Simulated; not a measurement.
# Sr4Se4, PBE: a self-consistent calculation at fixed positions

Program: an electronic-structure code (development build), plane waves with its own PAW datasets. The cell is a slab in vacuum. It was generated, and needn't be a real material.

## Input

Lengths are in Å, energies in eV and positions fractional. Keys for the starting density, mixing and convergence are left out.

```yaml
crystal:
  lattice:
    - [6.001416, 0.0, 0.0]
    - [0.048114, -4.313626, 0.0]
    - [0.0, 0.0, 23.6094009]
  atoms:
    - { symbol: Sr, position: [0.268348, 0.245503, 0.36543465] }
    - { symbol: Sr, position: [0.755835, 0.70523, 0.44888453] }
    - { symbol: Sr, position: [0.26928, 0.283636, 0.54200463] }
    - { symbol: Sr, position: [0.796589, 0.704154, 0.63997392] }
    - { symbol: Se, position: [0.805655, 0.239077, 0.36002608] }
    - { symbol: Se, position: [0.265364, 0.770747, 0.45561367] }
    - { symbol: Se, position: [0.767466, 0.242045, 0.54344463] }
    - { symbol: Se, position: [0.315068, 0.703129, 0.6316984] }
kpoints:
  mp_grid: { grid: [3, 4, 1], shift: [0.5, 0.5, 0.0] }
magnetization:
  spin_polarized: false
scf:
  occupations: { method: gaussian, width: 0.0459 }
  lower_state_search: "off"
hamiltonian:
  pseudopotentials: { kind: paw }
  xc: pbe
efield:
  axis: 3
  dipole_correction: true
basis:
  ecutwfc: 420
```

## Result

- Free energy: -36066.5031 eV per cell, -4508.3129 eV per atom (its zero depends on the PAW datasets)
- Energy extrapolated to zero smearing: -36066.5031 eV per cell
- Valence electrons: 104
- k-points at the start of the run: 6
- Spin: not polarised

Electrons near each atom are the smooth valence density's integral over a sphere (radii in Å: Sr 1.40, Se 1.40). The spheres may overlap, only waves up to 11 Å⁻¹ are summed, and the values aren't ionic charges.

| Atom | Electrons |
|---|---|
| Sr 1 | 8.06 |
| Sr 2 | 8.10 |
| Sr 3 | 8.12 |
| Sr 4 | 8.02 |
| Se 5 | 15.08 |
| Se 6 | 15.18 |
| Se 7 | 15.13 |
| Se 8 | 15.07 |

Long-wave Fourier components of the smooth valence density, as its integral over the cell times exp(-iG·r), in electrons:

| h k l | d, Å | Re | Im |
|---|---|---|---|
| 0 0 1 | 23.609 | -83.1 | -0.96 |
| 0 0 2 | 11.805 | 35.1 | 0.88 |
| 0 0 3 | 7.870 | 8.39 | 0.17 |
| 1 0 0 | 6.001 | 0.05 | 0.05 |
| 0 0 4 | 5.902 | -23.6 | -1.07 |
| 1 0 1 | 5.816 | 6.43 | -4.65 |
| 1 0 -1 | 5.816 | -5.72 | 6.18 |
| 1 0 2 | 5.349 | -6.67 | 4.54 |
| 1 0 -2 | 5.349 | 4.50 | -8.86 |
| 1 0 3 | 4.772 | -1.75 | -0.70 |
| 1 0 -3 | 4.772 | 4.10 | 5.05 |
| 0 0 5 | 4.722 | 10.6 | 0.78 |
| 0 1 0 | 4.314 | -5.40 | -1.03 |
| 0 1 1 | 4.243 | -14.4 | -4.62 |

This state isn't known to be the ground state.
